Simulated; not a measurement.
# O6B2Tm2Na4, a composed functional: a self-consistent calculation at fixed positions

Program: an electronic-structure code (development build), plane waves with its own PAW datasets. The cell is a known structure type with other elements put in, at an estimated volume. It was generated, and needn't be a real material.

## Input

Lengths are in Å, energies in eV and positions fractional. Keys for the starting density, mixing and convergence are left out.

```yaml
crystal:
  lattice:
    - [5.793484, 0.0, 0.0]
    - [0.0, 5.361884, 0.0]
    - [0.0, 0.0, 5.180771]
  atoms:
    - { symbol: O, position: [0.25, 0.9556, 0.6512] }
    - { symbol: O, position: [0.25, 0.5444, 0.6512] }
    - { symbol: O, position: [0.75, 0.0444, 0.3488] }
    - { symbol: O, position: [0.75, 0.4556, 0.3488] }
    - { symbol: B, position: [0.25, 0.75, 0.7817] }
    - { symbol: B, position: [0.75, 0.25, 0.2183] }
    - { symbol: O, position: [0.25, 0.75, 0.0279] }
    - { symbol: O, position: [0.75, 0.25, 0.9721] }
    - { symbol: Tm, position: [0.75, 0.75, 0.8694] }
    - { symbol: Tm, position: [0.25, 0.25, 0.1306] }
    - { symbol: Na, position: [0.482, 0.75, 0.3581] }
    - { symbol: Na, position: [0.018, 0.75, 0.3581] }
    - { symbol: Na, position: [0.982, 0.25, 0.6419] }
    - { symbol: Na, position: [0.518, 0.25, 0.6419] }
kpoints:
  mp_grid: { grid: [3, 4, 4], shift: [0.0, 0.0, 0.5] }
magnetization:
  spin_polarized: false
scf:
  occupations: { method: cold, width: 0.0197 }
  lower_state_search: "off"
hamiltonian:
  pseudopotentials: { kind: paw }
  xc: { exchange: { pbe: 0.75, b88: 0.25 }, correlation: lyp }
basis:
  ecutwfc: 420
```

## Result

- Free energy: -35500.1070 eV per cell, -2535.7219 eV per atom (its zero depends on the PAW datasets)
- Energy extrapolated to zero smearing: -35500.1104 eV per cell
- Valence electrons: 124
- k-points at the start of the run: 12
- Spin: not polarised

Electrons near each atom are the smooth valence density's integral over a sphere (radii in Å: O 0.95, B 1.15, Tm 1.40, Na 1.40). The spheres may overlap, only waves up to 11 Å⁻¹ are summed, and the values aren't ionic charges.

| Atom | Electrons |
|---|---|
| O 1 | 5.98 |
| O 2 | 5.98 |
| O 3 | 5.98 |
| O 4 | 5.98 |
| B 5 | 6.72 |
| B 6 | 6.72 |
| O 7 | 5.98 |
| O 8 | 5.98 |
| Tm 9 | 21.01 |
| Tm 10 | 21.01 |
| Na 11 | 8.80 |
| Na 12 | 8.80 |
| Na 13 | 8.80 |
| Na 14 | 8.80 |

Long-wave Fourier components of the smooth valence density, as its integral over the cell times exp(-iG·r), in electrons:

| h k l | d, Å | Re | Im |
|---|---|---|---|
| 0 0 1 | 5.181 | 5.95 | 0.00 |
| 1 1 0 | 3.935 | -13.3 | 0.00 |
| 1 -1 0 | 3.935 | 13.3 | 0.00 |
| 1 0 1 | 3.862 | -10.5 | 0.00 |
| 1 0 -1 | 3.862 | 10.5 | 0.00 |
| 0 1 1 | 3.726 | -9.29 | 0.00 |
| 0 1 -1 | 3.726 | 9.29 | 0.00 |
| 1 1 1 | 3.134 | -17.5 | 0.00 |
| 1 1 -1 | 3.134 | -17.5 | 0.00 |
| 1 -1 1 | 3.134 | 17.5 | 0.00 |
| 1 -1 -1 | 3.134 | 17.5 | 0.00 |
| 2 0 0 | 2.897 | -34.9 | 0.00 |
| 0 2 0 | 2.681 | -51.2 | 0.00 |
| 0 0 2 | 2.590 | -6.70 | 0.00 |

This state isn't known to be the ground state.
